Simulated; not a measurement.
# CuO2Ca2Cl2, PBE: a self-consistent calculation at fixed positions

Program: an electronic-structure code (development build), plane waves with its own PAW datasets. The cell is strained, with displaced atoms. It was generated, and needn't be a real material.

## Input

Lengths are in Å, energies in eV and positions fractional. Keys for the starting density, mixing and convergence are left out.

```yaml
crystal:
  lattice:
    - [-0.023309, 3.904039, 0.041946]
    - [3.975532, -0.023309, 0.007445]
    - [1.961692, 1.859126, -7.627152]
  atoms:
    - { symbol: Cu, position: [0.03519, 0.01588, 0.981322] }
    - { symbol: O, position: [0.511602, 0.999657, 0.006619] }
    - { symbol: O, position: [0.001051, 0.503858, 0.994274] }
    - { symbol: Ca, position: [0.439923, 0.432032, 0.178142] }
    - { symbol: Ca, position: [0.593978, 0.601462, 0.823689] }
    - { symbol: Cl, position: [0.147943, 0.194734, 0.636869] }
    - { symbol: Cl, position: [0.847604, 0.850647, 0.37694] }
kpoints:
  mp_grid: { grid: [5, 5, 3], shift: [0.5, 0.5, 0.0] }
magnetization:
  spin_polarized: true
scf:
  occupations: { method: fermi_dirac }
hamiltonian:
  pseudopotentials: { kind: paw }
  xc: pbe
basis:
  ecutwfc: 420
```

## Result

- Free energy: -13561.2363 eV per cell, -1937.3195 eV per atom (its zero depends on the PAW datasets)
- Energy extrapolated to zero smearing: -13561.2095 eV per cell
- Valence electrons: 65
- k-points at the start of the run: 38
- Spin: collinear, with every site's spin moment under 0.01 μB

Electrons near each atom are the smooth valence density's integral over a sphere (radii in Å: Cu 1.40, O 0.95, Ca 1.40, Cl 1.28). The spheres may overlap, only waves up to 11 Å⁻¹ are summed, and the values aren't ionic charges.

| Atom | Electrons |
|---|---|
| Cu 1 | 19.05 |
| O 2 | 5.71 |
| O 3 | 5.71 |
| Ca 4 | 8.54 |
| Ca 5 | 8.54 |
| Cl 6 | 6.21 |
| Cl 7 | 6.19 |

Long-wave Fourier components of the smooth valence density, as its integral over the cell times exp(-iG·r), in electrons:

| h k l | d, Å | Re | Im |
|---|---|---|---|
| 0 0 1 | 7.651 | 28.6 | 2.40 |
| 0 1 0 | 3.851 | 8.70 | -0.83 |
| 0 1 1 | 3.844 | 7.70 | 0.67 |
| 0 0 2 | 3.825 | 16.9 | 3.80 |
| 1 0 0 | 3.802 | 9.18 | -1.78 |
| 1 0 1 | 3.763 | 6.83 | 0.24 |
| 0 1 -1 | 3.141 | 7.90 | -2.03 |
| 1 0 -1 | 3.132 | 6.66 | -5.42 |
| 0 1 2 | 3.129 | 9.21 | 2.81 |
| 1 0 2 | 3.068 | 10.3 | 1.46 |
| 1 -1 0 | 2.802 | 22.0 | -0.50 |
| 1 1 1 | 2.769 | 21.1 | -5.64 |
| 1 -1 -1 | 2.642 | 6.68 | -3.65 |
| 1 -1 1 | 2.620 | 5.09 | -0.31 |

This state isn't known to be the ground state.
